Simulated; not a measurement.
# Zr2Os2, PBE: a self-consistent calculation at fixed positions

Program: an electronic-structure code (development build), plane waves with its own PAW datasets. The cell is a slab in vacuum. It was generated, and needn't be a real material.

## Input

Lengths are in Å, energies in eV and positions fractional. Keys for the starting density, mixing and convergence are left out.

```yaml
crystal:
  lattice:
    - [3.214086, 0.0, 0.0]
    - [-0.053186, 3.191257, 0.0]
    - [0.0, 0.0, 18.913735]
  atoms:
    - { symbol: Zr, position: [0.536872, 0.505259, 0.130055] }
    - { symbol: Zr, position: [0.50318, 0.529815, 0.305253] }
    - { symbol: Os, position: [0.998551, 0.991533, 0.040521] }
    - { symbol: Os, position: [0.982606, 0.060996, 0.211389] }
kpoints:
  mp_grid: { grid: [6, 6, 1], shift: [0.5, 0.0, 0.0] }
magnetization:
  spin_polarized: false
scf:
  occupations: { method: fermi_dirac }
  lower_state_search: "off"
hamiltonian:
  pseudopotentials: { kind: paw }
  xc: pbe
basis:
  ecutwfc: 420
```

## Result

- Free energy: -31134.2704 eV per cell, -7783.5676 eV per atom (its zero depends on the PAW datasets)
- Energy extrapolated to zero smearing: -31134.1906 eV per cell
- Valence electrons: 56
- k-points at the start of the run: 18
- Spin: not polarised

Electrons near each atom are the smooth valence density's integral over a sphere (radii in Å: Zr 1.40, Os 1.40). The spheres may overlap, only waves up to 11 Å⁻¹ are summed, and the values aren't ionic charges.

| Atom | Electrons |
|---|---|
| Zr 1 | 10.42 |
| Zr 2 | 10.03 |
| Os 3 | 14.57 |
| Os 4 | 14.96 |

Long-wave Fourier components of the smooth valence density, as its integral over the cell times exp(-iG·r), in electrons:

| h k l | d, Å | Re | Im |
|---|---|---|---|
| 0 0 1 | 18.914 | 23.1 | -38.9 |
| 0 0 2 | 9.457 | -9.35 | -18.4 |
| 0 0 3 | 6.305 | 1.58 | -0.53 |
| 0 0 4 | 4.728 | 6.71 | -7.87 |
| 0 0 5 | 3.783 | 1.63 | -7.48 |
| 1 0 0 | 3.214 | 6.84 | 2.81 |
| 0 1 0 | 3.191 | 5.99 | -1.79 |
| 1 0 1 | 3.168 | 11.6 | -0.11 |
| 1 0 -1 | 3.168 | 7.08 | 2.73 |
| 0 0 6 | 3.152 | 3.27 | -7.26 |
| 0 1 1 | 3.147 | 6.73 | -1.38 |
| 0 1 -1 | 3.147 | 11.0 | 0.14 |
| 1 0 2 | 3.043 | 6.71 | -7.72 |
| 1 0 -2 | 3.043 | 3.00 | 5.67 |

This state isn't known to be the ground state.
